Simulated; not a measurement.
# Cl6Ni4Cs2, a composed functional: a self-consistent calculation at fixed positions

Program: an electronic-structure code (development build), plane waves with its own PAW datasets. The cell is a known structure type with other elements put in, then strained and with its atoms displaced. It was generated, and needn't be a real material.

## Input

Lengths are in Å, energies in eV and positions fractional. Keys for the starting density, mixing and convergence are left out.

```yaml
crystal:
  lattice:
    - [4.799067, 5.931081, -0.135253]
    - [4.705678, -5.856479, -0.054132]
    - [0.111955, 0.038307, -5.58407]
  atoms:
    - { symbol: Cl, position: [0.619462, 0.8274, 0.743131] }
    - { symbol: Cl, position: [0.366996, 0.177985, 0.251964] }
    - { symbol: Cl, position: [0.815499, 0.611906, 0.247935] }
    - { symbol: Cl, position: [0.191316, 0.38985, 0.748875] }
    - { symbol: Ni, position: [0.82881, 0.838334, 0.01989] }
    - { symbol: Ni, position: [0.166878, 0.168856, 0.518165] }
    - { symbol: Ni, position: [0.146751, 0.150202, 0.992679] }
    - { symbol: Ni, position: [0.846132, 0.847005, 0.503088] }
    - { symbol: Cs, position: [0.676351, 0.29295, 0.737873] }
    - { symbol: Cs, position: [0.292341, 0.674755, 0.254036] }
    - { symbol: Cl, position: [0.128798, 0.879665, 0.757916] }
    - { symbol: Cl, position: [0.889996, 0.117157, 0.234741] }
kpoints:
  mp_grid: { grid: [3, 3, 3], shift: [0.5, 0.5, 0.0] }
magnetization:
  spin_polarized: false
scf:
  occupations: { method: fermi_dirac }
  lower_state_search: "off"
hamiltonian:
  pseudopotentials: { kind: paw }
  xc: { exchange: r2scan, correlation: pbesol }
basis:
  ecutwfc: 500
```

## Result

- Free energy: -41320.1157 eV per cell, -3443.3430 eV per atom (its zero depends on the PAW datasets)
- Energy extrapolated to zero smearing: -41319.8002 eV per cell
- Valence electrons: 132
- k-points at the start of the run: 14
- Spin: not polarised

Electrons near each atom are the smooth valence density's integral over a sphere (radii in Å: Cl 1.28, Ni 1.38, Cs 1.40). The spheres may overlap, only waves up to 11 Å⁻¹ are summed, and the values aren't ionic charges.

| Atom | Electrons |
|---|---|
| Cl 1 | 6.38 |
| Cl 2 | 6.43 |
| Cl 3 | 6.40 |
| Cl 4 | 6.42 |
| Ni 5 | 17.68 |
| Ni 6 | 17.85 |
| Ni 7 | 17.68 |
| Ni 8 | 17.60 |
| Cs 9 | 6.68 |
| Cs 10 | 6.68 |
| Cl 11 | 6.28 |
| Cl 12 | 6.32 |

Long-wave Fourier components of the smooth valence density, as its integral over the cell times exp(-iG·r), in electrons:

| h k l | d, Å | Re | Im |
|---|---|---|---|
| 1 0 0 | 7.452 | 36.6 | -0.87 |
| 0 1 0 | 7.341 | 37.1 | -0.67 |
| 1 -1 0 | 5.893 | 64.7 | 1.77 |
| 0 0 1 | 5.580 | -0.12 | 0.92 |
| 1 1 0 | 4.749 | -24.6 | 1.49 |
| 1 0 1 | 4.554 | 4.31 | 0.40 |
| 0 1 1 | 4.491 | 5.02 | 2.86 |
| 0 1 -1 | 4.395 | -2.19 | -0.18 |
| 1 0 -1 | 4.384 | -2.02 | 2.95 |
| 1 -1 1 | 4.079 | -2.15 | 0.85 |
| 1 -1 -1 | 4.025 | 2.72 | 1.32 |
| 2 0 0 | 3.726 | -37.1 | -1.90 |
| 1 1 1 | 3.690 | 3.66 | -2.77 |
| 0 2 0 | 3.670 | -33.1 | -0.58 |

This state isn't known to be the ground state.
